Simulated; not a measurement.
# PtZn, r2SCAN: a self-consistent calculation at fixed positions

Program: an electronic-structure code (development build), plane waves with its own PAW datasets. The cell is strained, with displaced atoms. It was generated, and needn't be a real material.

## Input

Lengths are in Å, energies in eV and positions fractional. Keys for the starting density, mixing and convergence are left out.

```yaml
crystal:
  lattice:
    - [2.925036, -0.006393, -0.029209]
    - [-0.006393, 2.945037, 0.014428]
    - [-0.035797, 0.017682, 3.541765]
  atoms:
    - { symbol: Pt, position: [0.033271, 0.945982, 0.000988] }
    - { symbol: Zn, position: [0.536895, 0.442203, 0.497032] }
kpoints:
  mp_grid: { grid: [6, 6, 5], shift: [0.0, 0.0, 0.5] }
magnetization:
  spin_polarized: false
scf:
  occupations: { method: fermi_dirac }
  lower_state_search: "off"
hamiltonian:
  pseudopotentials: { kind: paw }
  xc: r2scan
basis:
  ecutwfc: 500
```

## Result

- Free energy: -15863.6345 eV per cell, -7931.8172 eV per atom (its zero depends on the PAW datasets)
- Energy extrapolated to zero smearing: -15863.6254 eV per cell
- Valence electrons: 30
- k-points at the start of the run: 92
- Spin: not polarised

Electrons near each atom are the smooth valence density's integral over a sphere (radii in Å: Pt 1.40, Zn 1.40). The spheres may overlap, only waves up to 11 Å⁻¹ are summed, and the values aren't ionic charges.

| Atom | Electrons |
|---|---|
| Pt 1 | 17.01 |
| Zn 2 | 11.34 |

Long-wave Fourier components of the smooth valence density, as its integral over the cell times exp(-iG·r), in electrons:

| h k l | d, Å | Re | Im |
|---|---|---|---|
| 0 0 1 | 3.541 | 3.29 | -0.25 |
| 0 1 0 | 2.945 | 2.28 | 0.59 |
| 1 0 0 | 2.925 | 2.30 | -0.29 |
| 1 0 -1 | 2.277 | 14.5 | -3.33 |
| 0 1 1 | 2.275 | 13.9 | 5.19 |
| 0 1 -1 | 2.253 | 13.9 | 4.98 |
| 1 0 1 | 2.233 | 14.2 | -3.10 |
| 1 -1 0 | 2.079 | 11.3 | -7.27 |
| 1 1 0 | 2.071 | 13.3 | 1.74 |
| 1 -1 -1 | 1.810 | -0.29 | 0.67 |
| 1 1 -1 | 1.793 | -0.67 | 0.05 |
| 1 1 1 | 1.782 | -0.67 | -0.23 |
| 1 -1 1 | 1.777 | -0.53 | 0.48 |
| 0 0 2 | 1.771 | 10.7 | 0.15 |

This state isn't known to be the ground state.
